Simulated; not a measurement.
# CaTl3, PBE: a self-consistent calculation at fixed positions

Program: an electronic-structure code (development build), plane waves with its own PAW datasets. The cell is a slab in vacuum. It was generated, and needn't be a real material.

## Input

Lengths are in Å, energies in eV and positions fractional. Keys for the starting density, mixing and convergence are left out.

```yaml
crystal:
  lattice:
    - [4.71049, 0.0, 0.0]
    - [-0.125753, 6.866353, 0.0]
    - [0.0, 0.0, 14.542848]
  atoms:
    - { symbol: Ca, position: [0.018767, 0.887114, 0.055391] }
    - { symbol: Tl, position: [0.528984, 0.628, 0.180797] }
    - { symbol: Tl, position: [0.51505, 0.146959, 0.184739] }
    - { symbol: Tl, position: [0.012558, 0.369008, 0.054217] }
kpoints:
  mp_grid: { grid: [4, 3, 1], shift: [0.0, 0.0, 0.0] }
magnetization:
  spin_polarized: false
scf:
  occupations: { method: fermi_dirac }
  lower_state_search: "off"
hamiltonian:
  pseudopotentials: { kind: paw }
  xc: pbe
basis:
  ecutwfc: 420
```

## Result

- Free energy: -36148.2022 eV per cell, -9037.0505 eV per atom (its zero depends on the PAW datasets)
- Energy extrapolated to zero smearing: -36148.1453 eV per cell
- Valence electrons: 49
- k-points at the start of the run: 7
- Spin: not polarised

Electrons near each atom are the smooth valence density's integral over a sphere (radii in Å: Ca 1.40, Tl 1.40). The spheres may overlap, only waves up to 11 Å⁻¹ are summed, and the values aren't ionic charges.

| Atom | Electrons |
|---|---|
| Ca 1 | 8.31 |
| Tl 2 | 11.20 |
| Tl 3 | 11.20 |
| Tl 4 | 11.22 |

Long-wave Fourier components of the smooth valence density, as its integral over the cell times exp(-iG·r), in electrons:

| h k l | d, Å | Re | Im |
|---|---|---|---|
| 0 0 1 | 14.543 | 31.2 | -30.5 |
| 0 0 2 | 7.271 | 0.34 | -30.1 |
| 0 1 0 | 6.866 | -2.37 | -3.74 |
| 0 1 1 | 6.209 | -3.50 | -1.62 |
| 0 1 -1 | 6.209 | -0.11 | -3.94 |
| 0 1 2 | 4.992 | -2.33 | 0.22 |
| 0 1 -2 | 4.992 | 1.14 | -2.63 |
| 0 0 3 | 4.848 | -10.0 | -9.21 |
| 1 0 0 | 4.710 | -2.29 | 1.05 |
| 1 0 1 | 4.481 | 9.68 | 11.0 |
| 1 0 -1 | 4.481 | 6.02 | -11.9 |
| 0 1 3 | 3.960 | -0.68 | 0.00 |
| 0 1 -3 | 3.960 | 1.19 | -1.48 |
| 1 0 2 | 3.953 | 24.2 | 0.41 |

This state isn't known to be the ground state.
